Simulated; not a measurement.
# Hg2H4Ca, B3LYP: a self-consistent calculation at fixed positions

Program: an electronic-structure code (development build), plane waves with its own PAW datasets. The cell is a known structure type with other elements put in, then strained and with its atoms displaced. It was generated, and needn't be a real material.

## Input

Lengths are in Å, energies in eV and positions fractional. Keys for the starting density, mixing and convergence are left out.

```yaml
crystal:
  lattice:
    - [0.067764, 3.957378, -0.035065]
    - [4.0116, 0.067764, 0.013621]
    - [2.017226, 2.070378, -6.651213]
  atoms:
    - { symbol: Hg, position: [0.369953, 0.340274, 0.276478] }
    - { symbol: Hg, position: [0.630891, 0.708088, 0.689371] }
    - { symbol: H, position: [0.206992, 0.145037, 0.653731] }
    - { symbol: H, position: [0.816111, 0.857179, 0.322488] }
    - { symbol: Ca, position: [0.972583, 0.989014, 0.032104] }
    - { symbol: H, position: [0.551097, 0.00286, 0.998494] }
    - { symbol: H, position: [0.979746, 0.508655, 0.981615] }
kpoints:
  mp_grid: { grid: [3, 3, 2], shift: [0, 0, 0] }
magnetization:
  spin_polarized: false
scf:
  occupations: { method: fermi_dirac }
hamiltonian:
  pseudopotentials: { kind: paw }
  xc: b3lyp
total_charge: -1
basis:
  ecutwfc: 420
```

## Result

The hybrid ran on the mesh above. Its free energy and density were then corrected to a 5×5×3 mesh, by adding the change that a BLYP run showed between the two meshes.

- Free energy: -29533.2154 eV per cell, -4219.0308 eV per atom (its zero depends on the PAW datasets)
- Valence electrons: 55
- k-points at the start of the run: 10
- Spin: not polarised

Electrons near each atom are the smooth valence density's integral over a sphere (radii in Å: Hg 1.40, H 0.66, Ca 1.40). The spheres may overlap, only waves up to 11 Å⁻¹ are summed, and the values aren't ionic charges.

| Atom | Electrons |
|---|---|
| Hg 1 | 18.61 |
| Hg 2 | 18.55 |
| H 3 | 0.58 |
| H 4 | 0.66 |
| Ca 5 | 8.84 |
| H 6 | 0.74 |
| H 7 | 0.70 |

Long-wave Fourier components of the smooth valence density, as its integral over the cell times exp(-iG·r), in electrons:

| h k l | d, Å | Re | Im |
|---|---|---|---|
| 0 0 1 | 6.640 | -0.24 | -2.70 |
| 0 1 0 | 3.846 | -4.05 | 2.34 |
| 0 1 1 | 3.831 | -15.5 | 0.06 |
| 1 0 1 | 3.809 | -7.48 | -1.34 |
| 1 0 0 | 3.772 | -12.9 | 1.59 |
| 0 0 2 | 3.320 | -16.1 | -7.24 |
| 0 1 -1 | 2.982 | 27.8 | -4.57 |
| 1 0 2 | 2.976 | 27.4 | 4.14 |
| 0 1 2 | 2.961 | 24.1 | -0.92 |
| 1 0 -1 | 2.924 | 25.4 | 0.10 |
| 1 1 1 | 2.865 | 29.3 | -0.81 |
| 1 -1 0 | 2.769 | 26.9 | 3.83 |
| 1 1 2 | 2.638 | -0.27 | -1.11 |
| 1 1 0 | 2.623 | -5.90 | 2.83 |

This state isn't known to be the ground state.
